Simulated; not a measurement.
# PdLi2Sb, PBE: a self-consistent calculation at fixed positions

Program: an electronic-structure code (development build), plane waves with its own PAW datasets. The cell is a known structure type with other elements put in, then strained and with its atoms displaced. It was generated, and needn't be a real material.

## Input

Lengths are in Å, energies in eV and positions fractional. Keys for the starting density, mixing and convergence are left out.

```yaml
crystal:
  lattice:
    - [-0.050141, 3.127375, 2.979044]
    - [3.088186, -0.029408, 2.95831]
    - [3.041234, 3.059689, 0.017544]
  atoms:
    - { symbol: Pd, position: [0.734448, 0.755579, 0.746365] }
    - { symbol: Li, position: [0.501757, 0.473153, 0.5105] }
    - { symbol: Sb, position: [0.999511, 0.000305, 0.990057] }
    - { symbol: Li, position: [0.246598, 0.235155, 0.256226] }
kpoints:
  mp_grid: { grid: [5, 5, 5], shift: [0.0, 0.0, 0.0] }
magnetization:
  spin_polarized: false
scf:
  occupations: { method: tetrahedron }
  lower_state_search: "off"
hamiltonian:
  pseudopotentials: { kind: paw }
  xc: pbe
basis:
  ecutwfc: 420
```

## Result

- Free energy: -13869.0345 eV per cell, -3467.2586 eV per atom (its zero depends on the PAW datasets)
- Valence electrons: 39
- k-points at the start of the run: 63
- Spin: not polarised

Electrons near each atom are the smooth valence density's integral over a sphere (radii in Å: Pd 1.40, Li 1.40, Sb 1.40). The spheres may overlap, only waves up to 11 Å⁻¹ are summed, and the values aren't ionic charges.

| Atom | Electrons |
|---|---|
| Pd 1 | 17.55 |
| Li 2 | 3.03 |
| Sb 3 | 13.38 |
| Li 4 | 3.10 |

Long-wave Fourier components of the smooth valence density, as the integral over the cell of the density times exp(-iG·r), in electrons:

| h k l | d, Å | Re | Im |
|---|---|---|---|
| 1 0 0 | 3.574 | 6.81 | 11.1 |
| 0 1 0 | 3.541 | 8.69 | 10.7 |
| 1 1 1 | 3.500 | 8.88 | -10.5 |
| 0 0 1 | 3.473 | 7.49 | 11.7 |
| 1 0 1 | 3.107 | -2.77 | -0.96 |
| 0 1 1 | 3.089 | -2.85 | 0.80 |
| 1 1 0 | 2.960 | -2.73 | -0.64 |
| 1 -1 0 | 2.225 | 18.2 | 0.77 |
| 1 1 2 | 2.157 | 17.5 | 1.78 |
| 2 1 1 | 2.157 | 17.5 | 2.19 |
| 1 0 -1 | 2.138 | 17.4 | 0.40 |
| 1 2 1 | 2.136 | 17.4 | 1.45 |
| 0 1 -1 | 2.130 | 17.3 | -0.32 |
| 2 0 1 | 1.887 | 5.42 | -4.60 |

This state isn't known to be the ground state.
